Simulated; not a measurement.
# Sb4Eu2Ni4, LDA +U: a self-consistent calculation at fixed positions

Program: an electronic-structure code (development build), plane waves with its own PAW datasets. The cell is a known structure type with other elements put in, at an estimated volume. It was generated, and needn't be a real material.

## Input

Lengths are in Å, energies in eV and positions fractional. Keys for the starting density, mixing and convergence are left out.

```yaml
crystal:
  lattice:
    - [0.0, 8.67092845, 0.0]
    - [4.33546423, 0.0, 0.0]
    - [2.16773161, 2.16773161, -4.99915872]
  atoms:
    - { symbol: Sb, position: [0.1875, 0.375, 0.25] }
    - { symbol: Sb, position: [0.6875, 0.375, 0.25] }
    - { symbol: Sb, position: [0.3125, 0.625, 0.75] }
    - { symbol: Sb, position: [0.8125, 0.625, 0.75] }
    - { symbol: Eu, position: [0.0, 0.0, 0.0] }
    - { symbol: Eu, position: [0.5, 0.0, 0.0] }
    - { symbol: Ni, position: [0.375, 0.25, 0.5] }
    - { symbol: Ni, position: [0.875, 0.25, 0.5] }
    - { symbol: Ni, position: [0.125, 0.75, 0.5] }
    - { symbol: Ni, position: [0.625, 0.75, 0.5] }
  symmetry: { detect: false, time_reversal: true }
kpoints:
  mp_grid: { grid: [3, 5, 4], shift: [0.0, 0.0, 0.5] }
magnetization:
  spin_polarized: true
scf:
  occupations: { method: cold, width: 0.1108 }
  lower_state_search: "off"
hamiltonian:
  pseudopotentials: { kind: paw }
  xc: lda
  hubbard:
    projectors: all-electron-ortho-atomic
    sites:
      - { species: Eu, l: f, u_eff: 2.63 }
      - { species: Ni, l: d, u_eff: 4.44 }
basis:
  ecutwfc: 420
```

## Result

- Free energy: -65565.1449 eV per cell, -6556.5145 eV per atom (its zero depends on the PAW datasets)
- Energy extrapolated to zero smearing: -65565.1428 eV per cell
- Valence electrons: 166
- k-points at the start of the run: 30
- Spin: collinear
- Total spin moment of the cell: about 0.0 μB

Electrons near each atom are the smooth valence density's integral over a sphere (radii in Å: Sb 1.40, Eu 1.40, Ni 1.38). The spheres may overlap, only waves up to 11 Å⁻¹ are summed, and the values aren't ionic charges. The spin moments are the program's own, from other spheres that don't overlap.

| Atom | Electrons | Spin moment, μB |
|---|---|---|
| Sb 1 | 13.54 | 0.00 |
| Sb 2 | 13.54 | 0.00 |
| Sb 3 | 13.54 | 0.00 |
| Sb 4 | 13.54 | 0.00 |
| Eu 5 | 14.91 | -6.82 |
| Eu 6 | 14.91 | 6.82 |
| Ni 7 | 17.92 | -0.01 |
| Ni 8 | 17.92 | 0.01 |
| Ni 9 | 17.92 | 0.01 |
| Ni 10 | 17.92 | -0.01 |

Long-wave Fourier components of the smooth valence density, as the integral over the cell of the density times exp(-iG·r), in electrons:

| h k l | d, Å | Re | Im |
|---|---|---|---|
| 0 0 1 | 4.999 | -38.0 | 0.00 |
| 0 1 0 | 3.978 | -6.62 | 0.00 |
| 2 0 0 | 3.978 | -6.63 | 0.00 |
| 0 1 1 | 3.978 | -6.62 | 0.00 |
| 2 0 1 | 3.978 | -6.63 | 0.00 |
| 2 -1 0 | 3.066 | 0.44 | 0.00 |
| 2 1 1 | 3.066 | 0.43 | 0.00 |
| 0 1 -1 | 2.642 | 39.6 | 0.00 |
| 2 0 -1 | 2.642 | 39.6 | 0.00 |
| 0 1 2 | 2.642 | 39.6 | 0.00 |
| 2 0 2 | 2.642 | 39.6 | 0.00 |
| 2 1 0 | 2.613 | 68.1 | 0.00 |
| 2 -1 1 | 2.613 | 68.1 | 0.00 |
| 2 -1 -1 | 2.613 | 68.1 | 0.00 |

This state isn't known to be the ground state.
